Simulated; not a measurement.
# SnFeF6, r2SCAN +U with spin-orbit coupling: a self-consistent calculation at fixed positions

Program: an electronic-structure code (development build), plane waves with its own PAW datasets. The cell is a crystal's, with a point defect. It was generated, and needn't be a real material.

## Input

Lengths are in Å, energies in eV and positions fractional. Keys for the starting density, mixing and convergence are left out.

```yaml
crystal:
  lattice:
    - [2.68475, 4.655101, 0.044916]
    - [-2.696069, 4.661636, 0.046088]
    - [0.002753, -3.059817, 4.595323]
  atoms:
    - { symbol: Sn, position: [0.990783, 0.991174, 0.997233] }
    - { symbol: Fe, position: [0.517563, 0.49236, 0.507347], spin: 4, spin_axis: [0.79458, 0.53724, 0.28287] }
    - { symbol: F, position: [0.429403, 0.837063, 0.248311] }
    - { symbol: F, position: [0.964225, 0.472382, 0.229319] }
    - { symbol: F, position: [0.78642, 0.019732, 0.246719] }
    - { symbol: F, position: [0.595174, 0.187069, 0.707569] }
    - { symbol: F, position: [0.999921, 0.565726, 0.739971] }
    - { symbol: F, position: [0.20942, 0.937666, 0.749838] }
kpoints:
  mp_grid: { grid: [4, 4, 4], shift: [0.0, 0.0, 0.0] }
magnetization:
  noncollinear: true
  spin_orbit: true
scf:
  occupations: { method: fermi_dirac }
hamiltonian:
  pseudopotentials: { kind: paw_fr }
  xc: r2scan
  hubbard:
    projectors: all-electron-ortho-atomic
    sites: [{ species: Fe, l: d, u_eff: 2.72 }]
basis:
  ecutwfc: 500
```

## Result

- Free energy: -15371.3317 eV per cell, -1921.4165 eV per atom (its zero depends on the PAW datasets)
- Energy extrapolated to zero smearing: -15371.3317 eV per cell
- Valence electrons: 72
- k-points at the start of the run: 64
- Spin: spinor wavefunctions
- Total spin moment of the cell: about (3.2, 2.1, 1.1) μB

Electrons near each atom are the smooth valence density's integral over a sphere (radii in Å: Sn 1.40, Fe 1.40, F 0.96). The spheres may overlap, only waves up to 11 Å⁻¹ are summed, and the values aren't ionic charges. The spin moments are the program's own, under a smooth weight round each atom that overlaps its neighbours', so an atom can show some of a neighbour's spin and they needn't add up to the total.

| Atom | Electrons | Spin moment (x, y, z), μB |
|---|---|---|
| Sn 1 | 12.28 | 0.00, 0.00, 0.00 |
| Fe 2 | 14.41 | 2.87, 1.94, 1.02 |
| F 3 | 6.69 | 0.01, 0.01, 0.01 |
| F 4 | 6.64 | 0.01, 0.01, 0.00 |
| F 5 | 6.69 | 0.04, 0.03, 0.01 |
| F 6 | 6.71 | 0.07, 0.05, 0.03 |
| F 7 | 6.70 | 0.02, 0.02, 0.01 |
| F 8 | 6.72 | 0.04, 0.03, 0.01 |

Eigenvalues of the Hubbard occupation matrices (spin and orbital together):

- Fe 2 3d: 0.01 0.01 0.04 0.06 1.00 1.00 1.00 1.00 1.00 1.00

Long-wave Fourier components of the smooth valence density, as its integral over the cell times exp(-iG·r), in electrons:

| h k l | d, Å | Re | Im |
|---|---|---|---|
| 0 0 1 | 4.625 | -3.84 | 0.61 |
| 0 1 0 | 4.435 | 2.88 | 2.57 |
| 1 0 0 | 4.426 | 1.83 | 4.29 |
| 1 1 -1 | 4.390 | 2.65 | -4.46 |
| 1 1 0 | 3.903 | 17.0 | 1.07 |
| 0 1 -1 | 3.853 | 16.8 | 3.70 |
| 1 0 -1 | 3.848 | 16.2 | -2.02 |
| 0 1 1 | 2.797 | 21.0 | 0.82 |
| 1 0 1 | 2.794 | 25.8 | -0.81 |
| 1 1 -2 | 2.756 | 19.7 | -0.37 |
| 1 2 -1 | 2.692 | 7.30 | -0.14 |
| 1 -1 0 | 2.690 | -0.89 | -4.02 |
| 2 1 -1 | 2.687 | 8.15 | 1.62 |
| 1 1 1 | 2.405 | -8.49 | 2.98 |

This state isn't known to be the ground state.
